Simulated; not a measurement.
# Si2Co2Mg, PBE with spin-orbit coupling: a self-consistent calculation at fixed positions

Program: an electronic-structure code (development build), plane waves with its own PAW datasets. The cell is a known structure type with other elements put in, then strained and with its atoms displaced. It was generated, and needn't be a real material.

## Input

Lengths are in Å, energies in eV and positions fractional. Keys for the starting density, mixing and convergence are left out.

```yaml
crystal:
  lattice:
    - [-0.03757, 3.856729, -0.045817]
    - [3.800085, -0.03757, -0.046916]
    - [1.936915, 1.963933, -4.610707]
  atoms:
    - { symbol: Si, position: [0.329076, 0.315007, 0.333921] }
    - { symbol: Si, position: [0.55162, 0.639981, 0.793671] }
    - { symbol: Co, position: [0.783463, 0.315716, 0.491957], spin: 3, spin_axis: [0.3605, 0.36553, -0.85815] }
    - { symbol: Co, position: [0.23211, 0.80179, 0.432943], spin: 3, spin_axis: [0.3605, 0.36553, -0.85815] }
    - { symbol: Mg, position: [0.072936, 0.033386, 0.978049] }
kpoints:
  mp_grid: { grid: [5, 5, 4], shift: [0.0, 0.0, 0.5] }
magnetization:
  noncollinear: true
  spin_orbit: true
scf:
  occupations: { method: cold, width: 0.1685 }
hamiltonian:
  pseudopotentials: { kind: paw_fr }
  xc: pbe
basis:
  ecutwfc: 420
```

## Result

- Free energy: -13446.7047 eV per cell, -2689.3409 eV per atom (its zero depends on the PAW datasets)
- Energy extrapolated to zero smearing: -13446.7035 eV per cell
- Valence electrons: 52
- k-points at the start of the run: 100
- Spin: spinor wavefunctions, with every site's spin moment under 0.01 μB

Electrons near each atom are the smooth valence density's integral over a sphere (radii in Å: Si 1.40, Co 1.39, Mg 1.40). The spheres may overlap, only waves up to 11 Å⁻¹ are summed, and the values aren't ionic charges.

| Atom | Electrons |
|---|---|
| Si 1 | 5.45 |
| Si 2 | 3.55 |
| Co 3 | 17.43 |
| Co 4 | 17.55 |
| Mg 5 | 9.10 |

Long-wave Fourier components of the smooth valence density, as its integral over the cell times exp(-iG·r), in electrons:

| h k l | d, Å | Re | Im |
|---|---|---|---|
| 0 0 1 | 4.562 | -20.7 | -5.49 |
| 1 0 1 | 3.583 | -3.80 | -4.11 |
| 0 1 1 | 3.538 | 11.3 | -0.72 |
| 1 0 0 | 3.521 | 8.91 | -4.57 |
| 0 1 0 | 3.476 | 4.71 | -1.42 |
| 1 -1 0 | 2.733 | -14.6 | -8.89 |
| 1 1 1 | 2.679 | -14.4 | 0.83 |
| 1 0 2 | 2.416 | 17.4 | 3.10 |
| 0 1 2 | 2.404 | -1.99 | -0.83 |
| 1 0 -1 | 2.360 | 6.11 | -3.23 |
| 0 1 -1 | 2.346 | 3.92 | 0.02 |
| 1 1 2 | 2.346 | 23.9 | -1.50 |
| 1 -1 -1 | 2.346 | 27.5 | -0.43 |
| 1 -1 1 | 2.344 | 23.5 | 10.2 |

This state isn't known to be the ground state.
